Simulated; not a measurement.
# Mg2Tl2, PBE: a self-consistent calculation at fixed positions

Program: an electronic-structure code (development build), plane waves with its own PAW datasets. The cell is strained, with displaced atoms. It was generated, and needn't be a real material.

## Input

Lengths are in Å, energies in eV and positions fractional. Keys for the starting density, mixing and convergence are left out.

```yaml
crystal:
  lattice:
    - [7.275238, -0.010956, 0.054556]
    - [-0.005478, 3.606566, -0.031808]
    - [0.027278, -0.031808, 3.634307]
  atoms:
    - { symbol: Mg, position: [0.00101, 0.995107, 0.014871] }
    - { symbol: Mg, position: [0.489362, 0.013233, 0.981626] }
    - { symbol: Tl, position: [0.251379, 0.511168, 0.518399] }
    - { symbol: Tl, position: [0.750469, 0.513422, 0.515702] }
kpoints:
  mp_grid: { grid: [3, 5, 5], shift: [0.0, 0.5, 0.0] }
magnetization:
  spin_polarized: false
scf:
  occupations: { method: fermi_dirac }
  lower_state_search: "off"
hamiltonian:
  pseudopotentials: { kind: paw }
  xc: pbe
basis:
  ecutwfc: 420
```

## Result

- Free energy: -26736.0385 eV per cell, -6684.0096 eV per atom (its zero depends on the PAW datasets)
- Energy extrapolated to zero smearing: -26736.0203 eV per cell
- Valence electrons: 46
- k-points at the start of the run: 38
- Spin: not polarised

Electrons near each atom are the smooth valence density's integral over a sphere (radii in Å: Mg 1.40, Tl 1.40). The spheres may overlap, only waves up to 11 Å⁻¹ are summed, and the values aren't ionic charges.

| Atom | Electrons |
|---|---|
| Mg 1 | 8.81 |
| Mg 2 | 8.82 |
| Tl 3 | 11.39 |
| Tl 4 | 11.36 |

Long-wave Fourier components of the smooth valence density, as its integral over the cell times exp(-iG·r), in electrons:

| h k l | d, Å | Re | Im |
|---|---|---|---|
| 1 0 0 | 7.275 | -0.05 | -0.67 |
| 2 0 0 | 3.637 | -1.39 | 1.12 |
| 0 0 1 | 3.634 | -1.34 | 1.96 |
| 0 1 0 | 3.606 | -1.24 | 0.88 |
| 1 0 1 | 3.270 | 0.26 | -2.09 |
| 1 -1 0 | 3.235 | 0.23 | -1.36 |
| 1 0 -1 | 3.231 | -0.10 | 0.99 |
| 1 1 0 | 3.227 | -0.06 | 0.30 |
| 2 0 1 | 2.590 | 24.3 | -0.43 |
| 0 1 -1 | 2.582 | 24.4 | -0.14 |
| 2 -1 0 | 2.564 | 24.2 | 1.87 |
| 2 1 0 | 2.557 | 24.3 | -0.55 |
| 2 0 -1 | 2.552 | 24.2 | 1.72 |
| 0 1 1 | 2.537 | 24.0 | -2.24 |

This state isn't known to be the ground state.
